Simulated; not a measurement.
# H3HoCa, PBE: a self-consistent calculation at fixed positions

Program: an electronic-structure code (development build), plane waves with its own PAW datasets. The cell is a known structure type with other elements put in, then strained and with its atoms displaced. It was generated, and needn't be a real material.

## Input

Lengths are in Å, energies in eV and positions fractional. Keys for the starting density, mixing and convergence are left out.

```yaml
crystal:
  lattice:
    - [4.018062, 0.013403, 0.008406]
    - [0.013403, 3.880699, -0.006982]
    - [0.008406, -0.006982, 3.873696]
  atoms:
    - { symbol: H, position: [0.466718, 0.027205, 0.002249] }
    - { symbol: H, position: [0.993944, 0.499023, 0.022454] }
    - { symbol: H, position: [0.013485, 0.022731, 0.516554] }
    - { symbol: Ho, position: [0.015111, 0.999168, 0.9808] }
    - { symbol: Ca, position: [0.51692, 0.482351, 0.490232] }
kpoints:
  mp_grid: { grid: [5, 5, 5], shift: [0.0, 0.0, 0.5] }
magnetization:
  spin_polarized: false
scf:
  occupations: { method: fermi_dirac }
  lower_state_search: "off"
hamiltonian:
  pseudopotentials: { kind: paw }
  xc: pbe
basis:
  ecutwfc: 420
```

## Result

- Free energy: -13182.1975 eV per cell, -2636.4395 eV per atom (its zero depends on the PAW datasets)
- Energy extrapolated to zero smearing: -13181.8907 eV per cell
- Valence electrons: 34
- k-points at the start of the run: 63
- Spin: not polarised

Electrons near each atom are the smooth valence density's integral over a sphere (radii in Å: H 0.66, Ho 1.40, Ca 1.40). The spheres may overlap, only waves up to 11 Å⁻¹ are summed, and the values aren't ionic charges.

| Atom | Electrons |
|---|---|
| H 1 | 0.72 |
| H 2 | 0.72 |
| H 3 | 0.74 |
| Ho 4 | 19.39 |
| Ca 5 | 8.45 |

Long-wave Fourier components of the smooth valence density, as its integral over the cell times exp(-iG·r), in electrons:

| h k l | d, Å | Re | Im |
|---|---|---|---|
| 1 0 0 | 4.018 | 10.1 | -1.02 |
| 0 1 0 | 3.881 | 9.96 | -0.96 |
| 0 0 1 | 3.874 | 9.82 | 1.44 |
| 1 1 0 | 2.801 | 17.4 | -1.36 |
| 1 0 1 | 2.795 | 17.5 | 0.02 |
| 1 0 -1 | 2.783 | 17.0 | -3.67 |
| 1 -1 0 | 2.782 | 17.3 | -2.68 |
| 0 1 -1 | 2.747 | 17.1 | -1.41 |
| 0 1 1 | 2.737 | 17.0 | 2.63 |
| 1 1 1 | 2.270 | 4.84 | 0.30 |
| 1 1 -1 | 2.269 | 4.58 | -2.07 |
| 1 -1 1 | 2.265 | 4.88 | 0.75 |
| 1 -1 -1 | 2.254 | 4.74 | -1.62 |
| 2 0 0 | 2.009 | 14.4 | -2.40 |

This state isn't known to be the ground state.
